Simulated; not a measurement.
# Tb2Se2O8, LDA: a self-consistent calculation at fixed positions

Program: an electronic-structure code (development build), plane waves with its own PAW datasets. The cell is a known structure type with other elements put in, at an estimated volume. It was generated, and needn't be a real material.

## Input

Lengths are in Å, energies in eV and positions fractional. Keys for the starting density, mixing and convergence are left out.

```yaml
crystal:
  lattice:
    - [-3.628299, 3.628299, 3.173024]
    - [3.628299, -3.628299, 3.173024]
    - [3.628299, 3.628299, -3.173024]
  atoms:
    - { symbol: Tb, position: [0.0, 0.0, 0.0] }
    - { symbol: Tb, position: [0.75, 0.25, 0.5] }
    - { symbol: Se, position: [0.5, 0.5, 0.0] }
    - { symbol: Se, position: [0.25, 0.75, 0.5] }
    - { symbol: O, position: [0.5158, 0.3432, 0.1726] }
    - { symbol: O, position: [0.0932, 0.4206, 0.3274] }
    - { symbol: O, position: [0.1706, 0.3432, 0.8274] }
    - { symbol: O, position: [0.0932, 0.7658, 0.6726] }
    - { symbol: O, position: [0.2342, 0.9068, 0.3274] }
    - { symbol: O, position: [0.6568, 0.4842, 0.8274] }
    - { symbol: O, position: [0.5794, 0.9068, 0.6726] }
    - { symbol: O, position: [0.6568, 0.8294, 0.1726] }
kpoints:
  mp_grid: { grid: [4, 4, 4], shift: [0.0, 0.0, 0.0] }
magnetization:
  spin_polarized: false
scf:
  occupations: { method: tetrahedron }
  lower_state_search: "off"
hamiltonian:
  pseudopotentials: { kind: paw }
  xc: lda
basis:
  ecutwfc: 420
```

## Result

- Free energy: -34664.1399 eV per cell, -2888.6783 eV per atom (its zero depends on the PAW datasets)
- Valence electrons: 118
- k-points at the start of the run: 13
- Spin: not polarised

Electrons near each atom are the smooth valence density's integral over a sphere (radii in Å: Tb 1.40, Se 1.40, O 0.95). The spheres may overlap, only waves up to 11 Å⁻¹ are summed, and the values aren't ionic charges.

| Atom | Electrons |
|---|---|
| Tb 1 | 16.90 |
| Tb 2 | 16.90 |
| Se 3 | 19.15 |
| Se 4 | 19.15 |
| O 5 | 5.86 |
| O 6 | 5.86 |
| O 7 | 5.86 |
| O 8 | 5.86 |
| O 9 | 5.86 |
| O 10 | 5.86 |
| O 11 | 5.86 |
| O 12 | 5.86 |

Long-wave Fourier components of the smooth valence density, as its integral over the cell times exp(-iG·r), in electrons:

| h k l | d, Å | Re | Im |
|---|---|---|---|
| 0 1 0 | 4.777 | -1.90 | 1.90 |
| 0 1 -1 | 4.777 | -1.90 | -1.90 |
| 1 0 0 | 4.777 | -1.90 | -1.90 |
| 1 0 -1 | 4.777 | -1.90 | 1.90 |
| 1 -1 1 | 3.628 | 58.5 | 0.00 |
| 1 -1 -1 | 3.628 | 58.5 | 0.00 |
| 0 1 1 | 2.889 | -5.87 | -5.87 |
| 0 1 -2 | 2.889 | -5.87 | 5.87 |
| 1 0 1 | 2.889 | -5.87 | 5.87 |
| 1 0 -2 | 2.889 | -5.87 | -5.87 |
| 1 -2 0 | 2.889 | -5.87 | 5.87 |
| 1 -2 1 | 2.889 | -5.87 | -5.87 |
| 2 -1 0 | 2.889 | -5.87 | 5.87 |
| 2 -1 -1 | 2.889 | -5.87 | -5.87 |

This state isn't known to be the ground state.
